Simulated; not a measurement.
# ZrTe2, r2SCAN: a self-consistent calculation at fixed positions

Program: an electronic-structure code (development build), plane waves with its own PAW datasets. The cell is a known structure type with other elements put in, then strained and with its atoms displaced. It was generated, and needn't be a real material.

## Input

Lengths are in Å, energies in eV and positions fractional. Keys for the starting density, mixing and convergence are left out.

```yaml
crystal:
  lattice:
    - [1.973065, 3.418576, -0.017932]
    - [-2.085072, 3.483243, -0.038136]
    - [0.03294, -0.052775, 6.478708]
  atoms:
    - { symbol: Zr, position: [0.99815, 0.021003, 0.996638] }
    - { symbol: Te, position: [0.32711, 0.383112, 0.26557] }
    - { symbol: Te, position: [0.645302, 0.713613, 0.755992] }
kpoints:
  mp_grid: { grid: [5, 5, 3], shift: [0.0, 0.0, 0.0] }
magnetization:
  spin_polarized: false
scf:
  occupations: { method: fermi_dirac }
  lower_state_search: "off"
hamiltonian:
  pseudopotentials: { kind: paw }
  xc: r2scan
basis:
  ecutwfc: 500
```

## Result

- Free energy: -18187.6034 eV per cell, -6062.5345 eV per atom (its zero depends on the PAW datasets)
- Energy extrapolated to zero smearing: -18187.5900 eV per cell
- Valence electrons: 44
- k-points at the start of the run: 38
- Spin: not polarised

Electrons near each atom are the smooth valence density's integral over a sphere (radii in Å: Zr 1.40, Te 1.40). The spheres may overlap, only waves up to 11 Å⁻¹ are summed, and the values aren't ionic charges.

| Atom | Electrons |
|---|---|
| Zr 1 | 9.98 |
| Te 2 | 14.22 |
| Te 3 | 14.31 |

Long-wave Fourier components of the smooth valence density, as the integral over the cell of the density times exp(-iG·r), in electrons:

| h k l | d, Å | Re | Im |
|---|---|---|---|
| 0 0 1 | 6.478 | 9.09 | 0.24 |
| 0 1 0 | 3.547 | -3.52 | 2.37 |
| 1 1 0 | 3.449 | -2.56 | 1.25 |
| 1 0 0 | 3.449 | -4.60 | -0.92 |
| 0 0 2 | 3.239 | -13.5 | 2.98 |
| 0 1 -1 | 3.133 | 22.7 | -4.92 |
| 0 1 1 | 3.089 | -9.27 | 5.31 |
| 1 1 -1 | 3.065 | -10.8 | 1.68 |
| 1 0 1 | 3.045 | -9.84 | -0.11 |
| 1 0 -1 | 3.044 | 22.0 | 2.47 |
| 1 1 1 | 3.025 | 22.3 | -5.42 |
| 0 1 -2 | 2.412 | 11.2 | -2.00 |
| 1 1 -2 | 2.380 | 11.6 | -1.27 |
| 0 1 2 | 2.372 | 11.6 | -3.85 |

This state isn't known to be the ground state.
